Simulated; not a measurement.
# NTlCa3, r2SCAN: a self-consistent calculation at fixed positions

Program: an electronic-structure code (development build), plane waves with its own PAW datasets. The cell is a known structure type with other elements put in, then strained and with its atoms displaced. It was generated, and needn't be a real material.

## Input

Lengths are in Å, energies in eV and positions fractional. Keys for the starting density, mixing and convergence are left out.

```yaml
crystal:
  lattice:
    - [4.940867, -0.11235, -0.025865]
    - [-0.11235, 4.875848, 0.093994]
    - [-0.025865, 0.093994, 4.97771]
  atoms:
    - { symbol: "N", position: [0.450203, 0.453198, 0.53218] }
    - { symbol: Tl, position: [0.019703, 0.017497, 0.010233] }
    - { symbol: Ca, position: [0.971035, 0.515929, 0.456723] }
    - { symbol: Ca, position: [0.51374, 0.996198, 0.522125] }
    - { symbol: Ca, position: [0.453959, 0.472581, 0.004772] }
kpoints:
  mp_grid: { grid: [4, 4, 4], shift: [0.0, 0.0, 0.0] }
magnetization:
  spin_polarized: false
scf:
  occupations: { method: tetrahedron }
  lower_state_search: "off"
hamiltonian:
  pseudopotentials: { kind: paw }
  xc: r2scan
basis:
  ecutwfc: 500
```

## Result

- Free energy: -17311.7108 eV per cell, -3462.3422 eV per atom (its zero depends on the PAW datasets)
- Valence electrons: 48
- k-points at the start of the run: 36
- Spin: not polarised

Electrons near each atom are the smooth valence density's integral over a sphere (radii in Å: N 1.02, Tl 1.40, Ca 1.40). The spheres may overlap, only waves up to 11 Å⁻¹ are summed, and the values aren't ionic charges.

| Atom | Electrons |
|---|---|
| N 1 | 4.75 |
| Tl 2 | 11.38 |
| Ca 3 | 8.48 |
| Ca 4 | 8.53 |
| Ca 5 | 8.51 |

Long-wave Fourier components of the smooth valence density, as its integral over the cell times exp(-iG·r), in electrons:

| h k l | d, Å | Re | Im |
|---|---|---|---|
| 0 0 1 | 4.975 | -1.70 | -0.93 |
| 1 0 0 | 4.937 | -1.79 | -2.85 |
| 0 1 0 | 4.869 | -1.85 | -2.84 |
| 1 -1 0 | 3.548 | 6.08 | -0.37 |
| 0 1 1 | 3.547 | 5.70 | -0.14 |
| 1 0 -1 | 3.520 | 5.65 | 0.44 |
| 1 0 1 | 3.488 | 6.30 | -6.80 |
| 0 1 -1 | 3.416 | 4.97 | -2.92 |
| 1 1 0 | 3.391 | 4.09 | 3.05 |
| 1 -1 -1 | 2.937 | 19.6 | 0.58 |
| 1 -1 1 | 2.843 | 18.1 | 2.07 |
| 1 1 1 | 2.828 | 18.0 | -0.23 |
| 1 1 -1 | 2.776 | 18.9 | -1.58 |
| 0 0 2 | 2.487 | 21.4 | -1.01 |

This state isn't known to be the ground state.
